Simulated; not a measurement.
# Se8Ga2Nd3Na, r2SCAN: a self-consistent calculation at fixed positions

Program: an electronic-structure code (development build), plane waves with its own PAW datasets. The cell is a known structure type with other elements put in, at an estimated volume. It was generated, and needn't be a real material.

## Input

Lengths are in Å, energies in eV and positions fractional. Keys for the starting density, mixing and convergence are left out.

```yaml
crystal:
  lattice:
    - [8.12132422, 0.0, 0.0]
    - [-4.06066161, 7.03327342, 0.0]
    - [0.0, 0.0, 6.54546728]
  atoms:
    - { symbol: Se, position: [0.33333, 0.66667, 0.76685] }
    - { symbol: Se, position: [0.66667, 0.33333, 0.23315] }
    - { symbol: Se, position: [0.65026, 0.82513, 0.23565] }
    - { symbol: Se, position: [0.17487, 0.82513, 0.23565] }
    - { symbol: Se, position: [0.17487, 0.34974, 0.23565] }
    - { symbol: Se, position: [0.82513, 0.65026, 0.76435] }
    - { symbol: Se, position: [0.82513, 0.17487, 0.76435] }
    - { symbol: Se, position: [0.34974, 0.17487, 0.76435] }
    - { symbol: Ga, position: [0.33333, 0.66667, 0.39265] }
    - { symbol: Ga, position: [0.66667, 0.33333, 0.60735] }
    - { symbol: Nd, position: [0.5, 0.0, 0.0] }
    - { symbol: Nd, position: [0.0, 0.5, 0.0] }
    - { symbol: Nd, position: [0.5, 0.5, 0.0] }
    - { symbol: Na, position: [0.0, 0.0, 0.5] }
kpoints:
  mp_grid: { grid: [3, 3, 3], shift: [0.0, 0.0, 0.0] }
magnetization:
  spin_polarized: false
scf:
  occupations: { method: fermi_dirac, width: 0.0116 }
  lower_state_search: standard
hamiltonian:
  pseudopotentials: { kind: paw }
  xc: r2scan
basis:
  ecutwfc: 500
```

## Result

- Free energy: -74941.0746 eV per cell, -5352.9339 eV per atom (its zero depends on the PAW datasets)
- Energy extrapolated to zero smearing: -74941.0616 eV per cell
- Valence electrons: 205
- k-points at the start of the run: 7
- Spin: not polarised

Electrons near each atom are the smooth valence density's integral over a sphere (radii in Å: Se 1.40, Ga 1.40, Nd 1.40, Na 1.40). The spheres may overlap, only waves up to 11 Å⁻¹ are summed, and the values aren't ionic charges.

| Atom | Electrons |
|---|---|
| Se 1 | 15.24 |
| Se 2 | 15.24 |
| Se 3 | 15.19 |
| Se 4 | 15.19 |
| Se 5 | 15.19 |
| Se 6 | 15.19 |
| Se 7 | 15.19 |
| Se 8 | 15.19 |
| Ga 9 | 12.08 |
| Ga 10 | 12.08 |
| Nd 11 | 11.64 |
| Nd 12 | 11.64 |
| Nd 13 | 11.64 |
| Na 14 | 8.21 |

Long-wave Fourier components of the smooth valence density, as its integral over the cell times exp(-iG·r), in electrons:

| h k l | d, Å | Re | Im |
|---|---|---|---|
| 0 1 0 | 7.033 | -20.7 | 0.00 |
| 1 0 0 | 7.033 | -20.7 | 0.00 |
| 1 -1 0 | 7.033 | -20.7 | 0.00 |
| 0 0 1 | 6.545 | 19.1 | 0.00 |
| 0 1 1 | 4.792 | 4.87 | 0.00 |
| 0 1 -1 | 4.792 | -24.5 | 0.00 |
| 1 0 1 | 4.792 | -24.5 | 0.00 |
| 1 0 -1 | 4.792 | 4.87 | 0.00 |
| 1 -1 1 | 4.792 | 4.87 | 0.00 |
| 1 -1 -1 | 4.792 | -24.5 | 0.00 |
| 1 1 0 | 4.061 | 19.6 | 0.00 |
| 1 -2 0 | 4.061 | 19.6 | 0.00 |
| 2 -1 0 | 4.061 | 19.6 | 0.00 |
| 0 2 0 | 3.517 | -27.0 | 0.00 |

This state isn't known to be the ground state.
